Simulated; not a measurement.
# LaBi2O4I, PBE: a self-consistent calculation at fixed positions

Program: an electronic-structure code (development build), plane waves with its own PAW datasets. The cell is strained, with displaced atoms. It was generated, and needn't be a real material.

## Input

Lengths are in Å, energies in eV and positions fractional. Keys for the starting density, mixing and convergence are left out.

```yaml
crystal:
  lattice:
    - [4.060458, -0.022427, 0.10142]
    - [-0.022427, 4.030919, -0.157981]
    - [0.244767, -0.38127, 9.654459]
  atoms:
    - { symbol: La, position: [0.923494, 0.982165, 0.037789] }
    - { symbol: Bi, position: [0.564475, 0.477782, 0.73149] }
    - { symbol: Bi, position: [0.508076, 0.474065, 0.268948] }
    - { symbol: O, position: [0.521902, 0.053784, 0.827776] }
    - { symbol: O, position: [0.057088, 0.504813, 0.831159] }
    - { symbol: O, position: [0.418631, 0.984442, 0.182776] }
    - { symbol: O, position: [0.018373, 0.481666, 0.155545] }
    - { symbol: I, position: [0.022173, 0.001615, 0.534976] }
kpoints:
  mp_grid: { grid: [5, 5, 2], shift: [0.0, 0.5, 0.5] }
magnetization:
  spin_polarized: false
scf:
  occupations: { method: fermi_dirac, width: 0.0374 }
  lower_state_search: "off"
hamiltonian:
  pseudopotentials: { kind: paw }
  xc: pbe
basis:
  ecutwfc: 420
```

## Result

- Free energy: -40828.3126 eV per cell, -5103.5391 eV per atom (its zero depends on the PAW datasets)
- Energy extrapolated to zero smearing: -40828.3123 eV per cell
- Valence electrons: 82
- k-points at the start of the run: 25
- Spin: not polarised

Electrons near each atom are the smooth valence density's integral over a sphere (radii in Å: La 1.40, Bi 1.40, O 0.95, I 1.40). The spheres may overlap, only waves up to 11 Å⁻¹ are summed, and the values aren't ionic charges.

| Atom | Electrons |
|---|---|
| La 1 | 8.24 |
| Bi 2 | 12.87 |
| Bi 3 | 12.73 |
| O 4 | 5.66 |
| O 5 | 5.60 |
| O 6 | 5.71 |
| O 7 | 5.70 |
| I 8 | 15.11 |

Long-wave Fourier components of the smooth valence density, as the integral over the cell of the density times exp(-iG·r), in electrons:

| h k l | d, Å | Re | Im |
|---|---|---|---|
| 0 0 1 | 9.623 | 1.83 | 1.49 |
| 0 0 2 | 4.812 | -14.7 | -8.76 |
| 1 0 0 | 4.056 | -1.06 | 1.25 |
| 0 1 0 | 4.021 | -1.56 | -4.10 |
| 0 1 -1 | 3.818 | -6.26 | -0.40 |
| 1 0 1 | 3.806 | -7.66 | 3.46 |
| 1 0 -1 | 3.673 | 0.51 | -0.05 |
| 0 1 1 | 3.611 | -3.72 | 0.73 |
| 0 1 -2 | 3.212 | 27.1 | 9.48 |
| 0 0 3 | 3.208 | -17.8 | 3.31 |
| 1 0 2 | 3.180 | 29.5 | -8.65 |
| 1 0 -2 | 3.028 | 28.7 | 6.54 |
| 0 1 2 | 2.973 | 27.4 | -2.40 |
| 1 -1 0 | 2.868 | 9.99 | -5.56 |

This state isn't known to be the ground state.
